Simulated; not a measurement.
# H3, a composed functional: a self-consistent calculation at fixed positions

Program: an electronic-structure code (development build), plane waves with its own PAW datasets. The cell is a known structure type with other elements put in, at an estimated volume, with no exact symmetry. It was generated, and needn't be a real material.

## Input

Lengths are in Å, energies in eV and positions fractional. Keys for the starting density, mixing and convergence are left out.

```yaml
crystal:
  lattice:
    - [2.54105181, -0.04416029, 0.02147567]
    - [-1.30876935, 2.34420518, 0.02173149]
    - [0.02856443, 0.04986626, 3.53772121]
  atoms:
    - { symbol: H, position: [0.232032, 0.009935, 0.309841] }
    - { symbol: H, position: [0.977203, 0.217359, 0.67923] }
    - { symbol: H, position: [0.714061, 0.733784, 0.008089] }
kpoints:
  mp_grid: { grid: [8, 8, 5], shift: [0.0, 0.0, 0.5] }
magnetization:
  spin_polarized: false
scf:
  occupations: { method: fermi_dirac }
  lower_state_search: "off"
hamiltonian:
  pseudopotentials: { kind: paw }
  xc: { exchange: slater, correlation: lyp }
basis:
  ecutwfc: 420
```

## Result

- Free energy: -41.3564 eV per cell, -13.7855 eV per atom (its zero depends on the PAW datasets)
- Energy extrapolated to zero smearing: -41.3484 eV per cell
- Valence electrons: 3
- k-points at the start of the run: 162
- Spin: not polarised

Electrons near each atom are the smooth valence density's integral over a sphere (radii in Å: H 0.66). The spheres may overlap, only waves up to 11 Å⁻¹ are summed, and the values aren't ionic charges.

| Atom | Electrons |
|---|---|
| H 1 | 0.42 |
| H 2 | 0.42 |
| H 3 | 0.43 |

Long-wave Fourier components of the smooth valence density, as its integral over the cell times exp(-iG·r), in electrons:

| h k l | d, Å | Re | Im |
|---|---|---|---|
| 0 0 1 | 3.536 | 0.12 | -0.04 |
| 0 1 0 | 2.320 | 0.50 | 0.00 |
| 1 -1 0 | 2.261 | 0.53 | 0.06 |
| 1 0 0 | 2.196 | 0.38 | 0.06 |
| 0 1 1 | 1.966 | 0.11 | 0.23 |
| 0 1 -1 | 1.915 | -0.36 | 0.56 |
| 1 -1 1 | 1.906 | -0.26 | -0.03 |
| 1 -1 -1 | 1.903 | 0.70 | 0.06 |
| 1 0 1 | 1.890 | -0.42 | 0.53 |
| 1 0 -1 | 1.843 | 0.09 | 0.15 |
| 0 0 2 | 1.768 | -0.08 | -0.04 |
| 0 1 2 | 1.426 | -0.20 | 0.28 |
| 1 0 2 | 1.397 | -0.01 | 0.11 |
| 1 -1 2 | 1.394 | 0.27 | 0.02 |

This state isn't known to be the ground state.
